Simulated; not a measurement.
# Y2Pt4, PBE: a self-consistent calculation at fixed positions

Program: an electronic-structure code (development build), plane waves with its own PAW datasets. The cell matches entry 2310882 of the Crystallography Open Database, at 0.998 times its volume per atom.

## Input

Lengths are in Å, energies in eV and positions fractional. Keys for the starting density, mixing and convergence are left out.

```yaml
crystal:
  lattice:
    - [0.0, 3.7922, 3.7922]
    - [3.7922, 0.0, 3.7922]
    - [3.7922, 3.7922, 0.0]
  atoms:
    - { symbol: "Y", position: [0.0, 0.0, 0.0] }
    - { symbol: "Y", position: [0.25, 0.25, 0.25] }
    - { symbol: Pt, position: [0.625, 0.625, 0.625] }
    - { symbol: Pt, position: [0.125, 0.625, 0.625] }
    - { symbol: Pt, position: [0.625, 0.625, 0.125] }
    - { symbol: Pt, position: [0.625, 0.125, 0.625] }
kpoints:
  mp_grid: { grid: [4, 4, 4], shift: [0.0, 0.0, 0.0] }
magnetization:
  spin_polarized: false
scf:
  occupations: { method: fermi_dirac }
  lower_state_search: "off"
hamiltonian:
  pseudopotentials: { kind: paw }
  xc: pbe
basis:
  ecutwfc: 420
```

## Result

- Free energy: -57795.9745 eV per cell, -9632.6624 eV per atom (its zero depends on the PAW datasets)
- Energy extrapolated to zero smearing: -57795.9224 eV per cell
- Valence electrons: 94
- k-points at the start of the run: 8
- Spin: not polarised

Electrons near each atom are the smooth valence density's integral over a sphere (radii in Å: Y 1.40, Pt 1.40). The spheres may overlap, only waves up to 11 Å⁻¹ are summed, and the values aren't ionic charges.

| Atom | Electrons |
|---|---|
| Y 1 | 8.92 |
| Y 2 | 8.92 |
| Pt 3 | 17.18 |
| Pt 4 | 17.18 |
| Pt 5 | 17.18 |
| Pt 6 | 17.18 |

Long-wave Fourier components of the smooth valence density, as its integral over the cell times exp(-iG·r), in electrons:

| h k l | d, Å | Re | Im |
|---|---|---|---|
| 0 1 0 | 4.379 | -12.5 | 12.5 |
| 1 0 0 | 4.379 | -12.5 | 12.5 |
| 0 0 1 | 4.379 | -12.5 | 12.5 |
| 1 1 1 | 4.379 | -12.5 | -12.5 |
| 1 -1 0 | 2.682 | 8.97 | 0.00 |
| 0 1 -1 | 2.682 | 8.97 | 0.00 |
| 1 0 -1 | 2.682 | 8.97 | 0.00 |
| 1 2 1 | 2.682 | 8.97 | 0.00 |
| 2 1 1 | 2.682 | 8.97 | 0.00 |
| 1 1 2 | 2.682 | 8.97 | 0.00 |
| 1 -1 1 | 2.287 | 14.8 | -14.8 |
| 1 -1 -1 | 2.287 | 14.8 | 14.8 |
| 1 2 0 | 2.287 | 14.8 | 14.8 |
| 2 1 0 | 2.287 | 14.8 | 14.8 |

This state isn't known to be the ground state.
